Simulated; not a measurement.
# Pd2In2, PBEsol with spin-orbit coupling: a self-consistent calculation at fixed positions

Program: an electronic-structure code (development build), plane waves with its own PAW datasets. The cell is a known structure type with other elements put in, at an estimated volume. It was generated, and needn't be a real material.

## Input

Lengths are in Å, energies in eV and positions fractional. Keys for the starting density, mixing and convergence are left out.

```yaml
crystal:
  lattice:
    - [1.93192179, 3.34618564, 0.0]
    - [-1.93192179, 3.34618564, 0.0]
    - [0.0, 0.0, 5.11858155]
  atoms:
    - { symbol: Pd, position: [0.0, 0.0, 0.0], spin: 1, spin_axis: [0.0, 0.0, 1.0] }
    - { symbol: Pd, position: [0.0, 0.0, 0.5], spin: 1, spin_axis: [0.0, 0.0, 1.0] }
    - { symbol: In, position: [0.3333, 0.3334, 0.25] }
    - { symbol: In, position: [0.6666, 0.6667, 0.75] }
kpoints:
  mp_grid: { grid: [5, 5, 4], shift: [0.0, 0.0, 0.5] }
magnetization:
  noncollinear: true
  spin_orbit: true
scf:
  occupations: { method: gaussian, width: 0.0635 }
hamiltonian:
  pseudopotentials: { kind: paw_fr }
  xc: pbesol
basis:
  ecutwfc: 420
```

## Result

- Free energy: -24872.4761 eV per cell, -6218.1190 eV per atom (its zero depends on the PAW datasets)
- Energy extrapolated to zero smearing: -24872.4741 eV per cell
- Valence electrons: 62
- k-points at the start of the run: 30
- Spin: spinor wavefunctions, with every site's spin moment under 0.01 μB

Electrons near each atom are the smooth valence density's integral over a sphere (radii in Å: Pd 1.40, In 1.40). The spheres may overlap, only waves up to 11 Å⁻¹ are summed, and the values aren't ionic charges.

| Atom | Electrons |
|---|---|
| Pd 1 | 17.84 |
| Pd 2 | 17.84 |
| In 3 | 11.87 |
| In 4 | 11.87 |

Long-wave Fourier components of the smooth valence density, as its integral over the cell times exp(-iG·r), in electrons:

| h k l | d, Å | Re | Im |
|---|---|---|---|
| 0 1 0 | 3.346 | 17.0 | 0.00 |
| 1 0 0 | 3.346 | 17.0 | 0.00 |
| 1 1 0 | 3.346 | 17.0 | 0.00 |
| 0 1 1 | 2.801 | -12.2 | 0.00 |
| 0 1 -1 | 2.801 | 12.2 | 0.00 |
| 1 0 1 | 2.801 | -12.2 | 0.00 |
| 1 0 -1 | 2.801 | 12.2 | 0.00 |
| 1 1 1 | 2.801 | 12.2 | 0.00 |
| 1 1 -1 | 2.801 | -12.2 | 0.00 |
| 0 0 2 | 2.559 | 7.09 | 0.00 |
| 0 1 2 | 2.033 | 19.9 | 0.00 |
| 0 1 -2 | 2.033 | 19.9 | 0.00 |
| 1 0 2 | 2.033 | 19.9 | 0.00 |
| 1 0 -2 | 2.033 | 19.9 | 0.00 |

This state isn't known to be the ground state.
